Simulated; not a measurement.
# O2NaMn, r2SCAN with spin-orbit coupling: a self-consistent calculation at fixed positions

Program: an electronic-structure code (development build), plane waves with its own PAW datasets. The cell is a known structure type with other elements put in, at an estimated volume. It was generated, and needn't be a real material.

## Input

Lengths are in Å, energies in eV and positions fractional. Keys for the starting density, mixing and convergence are left out.

```yaml
crystal:
  lattice:
    - [2.794484, 0.0, 0.0]
    - [1.396876, 5.334862, 0.0]
    - [1.395737, -0.034138, 3.230589]
  atoms:
    - { symbol: O, position: [0.425, 0.23, 0.92] }
    - { symbol: O, position: [0.575, 0.77, 0.08] }
    - { symbol: Na, position: [0.0, 0.5, 0.5] }
    - { symbol: Mn, position: [0.0, 0.0, 0.0], spin: 4.5, spin_axis: [0.39659, -0.0097, 0.91795] }
kpoints:
  mp_grid: { grid: [7, 4, 6], shift: [0.0, 0.0, 0.5] }
magnetization:
  noncollinear: true
  spin_orbit: true
scf:
  occupations: { method: fermi_dirac }
hamiltonian:
  pseudopotentials: { kind: paw_fr }
  xc: r2scan
basis:
  ecutwfc: 500
```

## Result

- Free energy: -6531.2168 eV per cell, -1632.8042 eV per atom (its zero depends on the PAW datasets)
- Energy extrapolated to zero smearing: -6531.2166 eV per cell
- Valence electrons: 36
- k-points at the start of the run: 84
- Spin: spinor wavefunctions
- Total spin moment of the cell: about (1.6, 0.0, 3.7) μB

Electrons near each atom are the smooth valence density's integral over a sphere (radii in Å: O 0.95, Na 1.40, Mn 1.40). The spheres may overlap, only waves up to 11 Å⁻¹ are summed, and the values aren't ionic charges. The spin moments are the program's own, under a smooth weight round each atom that overlaps its neighbours', so an atom can show some of a neighbour's spin and they needn't add up to the total.

| Atom | Electrons | Spin moment (x, y, z), μB |
|---|---|---|
| O 1 | 5.75 | 0.19, -0.01, 0.44 |
| O 2 | 5.75 | 0.19, -0.01, 0.44 |
| Na 3 | 8.43 | 0.01, 0.00, 0.01 |
| Mn 4 | 15.30 | 1.36, -0.03, 3.15 |

Long-wave Fourier components of the smooth valence density, as the integral over the cell of the density times exp(-iG·r), in electrons:

| h k l | d, Å | Re | Im |
|---|---|---|---|
| 0 1 0 | 5.335 | 6.35 | 0.00 |
| 0 0 1 | 3.231 | 12.2 | 0.00 |
| 0 1 -1 | 2.776 | 13.0 | 0.00 |
| 0 1 1 | 2.751 | 21.2 | 0.00 |
| 0 2 0 | 2.667 | 7.74 | 0.00 |
| 1 1 0 | 2.497 | -1.53 | 0.00 |
| 1 0 1 | 2.496 | -1.53 | 0.00 |
| 1 0 0 | 2.492 | 8.19 | 0.00 |
| 1 1 1 | 2.491 | 8.19 | 0.00 |
| 1 2 0 | 2.085 | 18.2 | 0.00 |
| 1 -1 1 | 2.084 | 18.2 | 0.00 |
| 1 -1 0 | 2.076 | 4.46 | 0.00 |
| 1 2 1 | 2.076 | 4.45 | 0.00 |
| 0 2 -1 | 2.068 | -3.79 | 0.00 |

This state isn't known to be the ground state.
